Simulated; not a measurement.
# S8Ba2P2Na2, PBE: a self-consistent calculation at fixed positions

Program: an electronic-structure code (development build), plane waves with its own PAW datasets. The cell is a known structure type with other elements put in, then strained and with its atoms displaced. It was generated, and needn't be a real material.

## Input

Lengths are in Å, energies in eV and positions fractional. Keys for the starting density, mixing and convergence are left out.

```yaml
crystal:
  lattice:
    - [-0.08113, 7.615062, 0.092465]
    - [7.768095, -0.08113, -0.046514]
    - [3.882409, 3.689584, -6.366752]
  atoms:
    - { symbol: S, position: [0.29514, 0.493579, 0.715356] }
    - { symbol: S, position: [0.492628, 0.991698, 0.71437] }
    - { symbol: S, position: [0.993414, 0.796675, 0.717294] }
    - { symbol: S, position: [0.802092, 0.297783, 0.708266] }
    - { symbol: S, position: [0.21123, 0.704905, 0.282686] }
    - { symbol: S, position: [0.00805, 0.212969, 0.281534] }
    - { symbol: S, position: [0.510287, 0.013021, 0.28275] }
    - { symbol: S, position: [0.708518, 0.506988, 0.288555] }
    - { symbol: Ba, position: [0.996644, 0.500706, 0.997894] }
    - { symbol: Ba, position: [0.501605, 0.99506, 0.000767] }
    - { symbol: P, position: [0.247939, 0.747076, 0.502587] }
    - { symbol: P, position: [0.758242, 0.253272, 0.493949] }
    - { symbol: Na, position: [0.241458, 0.244532, 0.507217] }
    - { symbol: Na, position: [0.745417, 0.753265, 0.499006] }
kpoints:
  mp_grid: { grid: [3, 3, 3], shift: [0.0, 0.5, 0.5] }
magnetization:
  spin_polarized: false
scf:
  occupations: { method: fermi_dirac }
  lower_state_search: "off"
hamiltonian:
  pseudopotentials: { kind: paw }
  xc: pbe
basis:
  ecutwfc: 420
```

## Result

- Free energy: -23601.1767 eV per cell, -1685.7983 eV per atom (its zero depends on the PAW datasets)
- Energy extrapolated to zero smearing: -23601.0768 eV per cell
- Valence electrons: 96
- k-points at the start of the run: 14
- Spin: not polarised

Electrons near each atom are the smooth valence density's integral over a sphere (radii in Å: S 1.32, Ba 1.40, P 1.39, Na 1.40). The spheres may overlap, only waves up to 11 Å⁻¹ are summed, and the values aren't ionic charges.

| Atom | Electrons |
|---|---|
| S 1 | 5.52 |
| S 2 | 5.50 |
| S 3 | 5.50 |
| S 4 | 5.50 |
| S 5 | 5.54 |
| S 6 | 5.54 |
| S 7 | 5.49 |
| S 8 | 5.54 |
| Ba 9 | 7.97 |
| Ba 10 | 7.97 |
| P 11 | 5.08 |
| P 12 | 5.19 |
| Na 13 | 8.12 |
| Na 14 | 8.12 |

Long-wave Fourier components of the smooth valence density, as its integral over the cell times exp(-iG·r), in electrons:

| h k l | d, Å | Re | Im |
|---|---|---|---|
| 0 1 1 | 6.671 | -0.16 | 0.61 |
| 1 0 0 | 6.610 | 0.55 | 0.21 |
| 0 1 0 | 6.602 | -0.02 | 0.09 |
| 1 0 1 | 6.471 | 0.42 | 0.29 |
| 0 0 1 | 6.388 | -17.9 | 0.24 |
| 1 -1 0 | 5.494 | -18.6 | 1.09 |
| 1 1 1 | 5.380 | -17.7 | 0.64 |
| 1 -1 -1 | 4.219 | -18.0 | -1.12 |
| 1 1 0 | 4.133 | -18.1 | -1.27 |
| 1 -1 1 | 4.114 | -17.9 | 0.18 |
| 1 1 2 | 4.097 | -18.2 | -0.63 |
| 0 2 1 | 3.883 | 20.2 | 0.47 |
| 2 0 1 | 3.806 | 20.4 | 1.19 |
| 1 0 -1 | 3.755 | -0.88 | -0.42 |

This state isn't known to be the ground state.
